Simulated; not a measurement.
# LaB6, PBE: a self-consistent calculation at fixed positions

Program: an electronic-structure code (development build), plane waves with its own PAW datasets. The cell is a slab in vacuum. It was generated, and needn't be a real material.

## Input

Lengths are in Å, energies in eV and positions fractional. Keys for the starting density, mixing and convergence are left out.

```yaml
crystal:
  lattice:
    - [4.043661, 0.0, 0.0]
    - [-0.028339, -4.096315, 0.0]
    - [0.0, 0.0, 19.89475239]
  atoms:
    - { symbol: La, position: [0.004919, 0.981712, 0.46808986] }
    - { symbol: B, position: [0.208252, 0.46001, 0.57060196] }
    - { symbol: B, position: [0.507266, 0.463916, 0.50802394] }
    - { symbol: B, position: [0.807606, 0.454251, 0.57275166] }
    - { symbol: B, position: [0.503509, 0.490229, 0.42724834] }
    - { symbol: B, position: [0.514387, 0.149343, 0.56804116] }
    - { symbol: B, position: [0.511529, 0.75563, 0.57149033] }
kpoints:
  mp_grid: { grid: [5, 5, 1], shift: [0.0, 0.5, 0.0] }
magnetization:
  spin_polarized: false
scf:
  occupations: { method: fermi_dirac, width: 0.034 }
  lower_state_search: "off"
hamiltonian:
  pseudopotentials: { kind: paw }
  xc: pbe
efield:
  axis: 3
  dipole_correction: true
  amplitude: -0.263
basis:
  ecutwfc: 420
```

## Result

- Free energy: -7182.1441 eV per cell, -1026.0206 eV per atom (its zero depends on the PAW datasets)
- Energy extrapolated to zero smearing: -7182.1314 eV per cell
- Valence electrons: 29
- k-points at the start of the run: 13
- Spin: not polarised

Electrons near each atom are the smooth valence density's integral over a sphere (radii in Å: La 1.40, B 1.15). The spheres may overlap, only waves up to 11 Å⁻¹ are summed, and the values aren't ionic charges.

| Atom | Electrons |
|---|---|
| La 1 | 8.17 |
| B 2 | 3.35 |
| B 3 | 3.66 |
| B 4 | 3.37 |
| B 5 | 2.62 |
| B 6 | 3.37 |
| B 7 | 3.41 |

Long-wave Fourier components of the smooth valence density, as its integral over the cell times exp(-iG·r), in electrons:

| h k l | d, Å | Re | Im |
|---|---|---|---|
| 0 0 1 | 19.895 | -26.7 | 1.83 |
| 0 0 2 | 9.947 | 20.5 | -2.98 |
| 0 0 3 | 6.632 | -12.5 | 3.05 |
| 0 0 4 | 4.974 | 4.93 | -2.03 |
| 0 1 0 | 4.096 | -0.59 | -0.52 |
| 1 0 0 | 4.044 | -0.80 | 0.22 |
| 0 1 1 | 4.012 | 0.59 | -0.93 |
| 0 1 -1 | 4.012 | -0.15 | 1.87 |
| 0 0 5 | 3.979 | 0.69 | 0.31 |
| 1 0 1 | 3.962 | 0.28 | -1.59 |
| 1 0 -1 | 3.962 | 0.61 | 1.23 |
| 0 1 2 | 3.788 | 0.03 | 2.26 |
| 0 1 -2 | 3.788 | 1.36 | -2.95 |
| 1 0 2 | 3.746 | 0.71 | 2.72 |

This state isn't known to be the ground state.
